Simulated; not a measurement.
# Ba2V2O8, a composed functional: a self-consistent calculation at fixed positions

Program: an electronic-structure code (development build), plane waves with its own PAW datasets. The cell is a known structure type with other elements put in, at an estimated volume. It was generated, and needn't be a real material.

## Input

Lengths are in Å, energies in eV and positions fractional. Keys for the starting density, mixing and convergence are left out.

```yaml
crystal:
  lattice:
    - [0.0, 5.47017065, 0.0]
    - [5.47017065, 0.0, 0.0]
    - [2.73508533, 2.73508533, -6.28292632]
  atoms:
    - { symbol: Ba, position: [0.875, 0.625, 0.75] }
    - { symbol: Ba, position: [0.125, 0.375, 0.25] }
    - { symbol: V, position: [0.375, 0.125, 0.75] }
    - { symbol: V, position: [0.625, 0.875, 0.25] }
    - { symbol: O, position: [0.18532, 0.27827, 0.90008] }
    - { symbol: O, position: [0.77827, 0.9146, 0.40008] }
    - { symbol: O, position: [0.4146, 0.82165, 0.90008] }
    - { symbol: O, position: [0.32165, 0.68532, 0.40008] }
    - { symbol: O, position: [0.81468, 0.72173, 0.09992] }
    - { symbol: O, position: [0.22173, 0.0854, 0.59992] }
    - { symbol: O, position: [0.5854, 0.17835, 0.09992] }
    - { symbol: O, position: [0.67835, 0.31468, 0.59992] }
kpoints:
  mp_grid: { grid: [4, 4, 3], shift: [0.5, 0.5, 0.0] }
magnetization:
  spin_polarized: false
scf:
  occupations: { method: fermi_dirac, width: 0.0237 }
  lower_state_search: "off"
hamiltonian:
  pseudopotentials: { kind: paw }
  xc: { exchange: { b88: 0.14, rpw86: 0.86 }, correlation: lyp }
basis:
  ecutwfc: 420
```

## Result

- Free energy: -22454.5868 eV per cell, -1871.2156 eV per atom (its zero depends on the PAW datasets)
- Energy extrapolated to zero smearing: -22454.5679 eV per cell
- Valence electrons: 94
- k-points at the start of the run: 24
- Spin: not polarised

Electrons near each atom are the smooth valence density's integral over a sphere (radii in Å: Ba 1.40, V 1.40, O 0.95). The spheres may overlap, only waves up to 11 Å⁻¹ are summed, and the values aren't ionic charges.

| Atom | Electrons |
|---|---|
| Ba 1 | 7.35 |
| Ba 2 | 7.35 |
| V 3 | 15.16 |
| V 4 | 15.16 |
| O 5 | 5.67 |
| O 6 | 5.67 |
| O 7 | 5.67 |
| O 8 | 5.67 |
| O 9 | 5.67 |
| O 10 | 5.67 |
| O 11 | 5.67 |
| O 12 | 5.67 |

Long-wave Fourier components of the smooth valence density, as its integral over the cell times exp(-iG·r), in electrons:

| h k l | d, Å | Re | Im |
|---|---|---|---|
| 0 1 0 | 5.016 | 13.8 | 0.00 |
| 0 1 1 | 5.016 | 13.8 | 0.00 |
| 1 0 0 | 5.016 | -13.8 | 0.00 |
| 1 0 1 | 5.016 | 13.8 | 0.00 |
| 0 1 2 | 3.326 | -16.6 | 0.00 |
| 1 0 2 | 3.326 | 16.6 | 0.00 |
| 0 1 -1 | 3.326 | -16.6 | 0.00 |
| 1 0 -1 | 3.326 | -16.6 | 0.00 |
| 1 1 2 | 3.294 | 27.7 | 0.00 |
| 1 1 0 | 3.294 | -27.7 | 0.00 |
| 1 -1 1 | 3.294 | 27.7 | 0.00 |
| 1 -1 -1 | 3.294 | -27.7 | 0.00 |
| 0 0 2 | 3.142 | -12.9 | 0.00 |
| 0 2 1 | 2.735 | 7.05 | 0.00 |

This state isn't known to be the ground state.
